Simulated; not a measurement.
# Tb2Rb2O6, r2SCAN: a self-consistent calculation at fixed positions

Program: an electronic-structure code (development build), plane waves with its own PAW datasets. The cell is a known structure type with other elements put in, at an estimated volume. It was generated, and needn't be a real material.

## Input

Lengths are in Å, energies in eV and positions fractional. Keys for the starting density, mixing and convergence are left out.

```yaml
crystal:
  lattice:
    - [6.34207762, 0.0, 0.0]
    - [0.0, 6.34207762, 0.0]
    - [0.0, 0.0, 4.49463284]
  atoms:
    - { symbol: Tb, position: [0.0, 0.0, 0.0] }
    - { symbol: Tb, position: [0.5, 0.5, 0.0] }
    - { symbol: Rb, position: [0.0, 0.5, 0.5] }
    - { symbol: Rb, position: [0.5, 0.0, 0.5] }
    - { symbol: O, position: [0.0, 0.0, 0.5] }
    - { symbol: O, position: [0.5, 0.5, 0.5] }
    - { symbol: O, position: [0.2741, 0.7741, 0.0] }
    - { symbol: O, position: [0.2259, 0.2741, 0.0] }
    - { symbol: O, position: [0.7259, 0.2259, 0.0] }
    - { symbol: O, position: [0.7741, 0.7259, 0.0] }
kpoints:
  mp_grid: { grid: [3, 3, 4], shift: [0.5, 0.5, 0.5] }
magnetization:
  spin_polarized: false
scf:
  occupations: { method: gaussian, width: 0.0245 }
  lower_state_search: standard
hamiltonian:
  pseudopotentials: { kind: paw }
  xc: r2scan
basis:
  ecutwfc: 500
```

## Result

- Free energy: -29873.8875 eV per cell, -2987.3887 eV per atom (its zero depends on the PAW datasets)
- Energy extrapolated to zero smearing: -29873.8846 eV per cell
- Valence electrons: 92
- k-points at the start of the run: 18 (the crystal's symmetry wasn't imposed)
- Spin: not polarised

Electrons near each atom are the smooth valence density's integral over a sphere (radii in Å: Tb 1.40, Rb 1.40, O 0.95). The spheres may overlap, only waves up to 11 Å⁻¹ are summed, and the values aren't ionic charges.

| Atom | Electrons |
|---|---|
| Tb 1 | 16.87 |
| Tb 2 | 16.87 |
| Rb 3 | 7.46 |
| Rb 4 | 7.46 |
| O 5 | 5.53 |
| O 6 | 5.53 |
| O 7 | 5.52 |
| O 8 | 5.52 |
| O 9 | 5.52 |
| O 10 | 5.52 |

Long-wave Fourier components of the smooth valence density, as its integral over the cell times exp(-iG·r), in electrons:

| h k l | d, Å | Re | Im |
|---|---|---|---|
| 0 0 1 | 4.495 | 27.6 | 0.00 |
| 1 1 0 | 4.484 | 27.1 | 0.00 |
| 1 -1 0 | 4.484 | 27.1 | 0.00 |
| 1 1 1 | 3.175 | 23.1 | 0.00 |
| 1 1 -1 | 3.175 | 23.1 | 0.00 |
| 1 -1 1 | 3.175 | 23.1 | 0.00 |
| 1 -1 -1 | 3.175 | 23.1 | 0.00 |
| 0 2 0 | 3.171 | 24.4 | 0.00 |
| 2 0 0 | 3.171 | 24.4 | 0.00 |
| 1 2 0 | 2.836 | 5.09 | 0.00 |
| 1 -2 0 | 2.836 | -5.09 | 0.00 |
| 2 1 0 | 2.836 | -5.11 | 0.00 |
| 2 -1 0 | 2.836 | 5.11 | 0.00 |
| 0 2 1 | 2.591 | -9.63 | 0.00 |

This state isn't known to be the ground state.
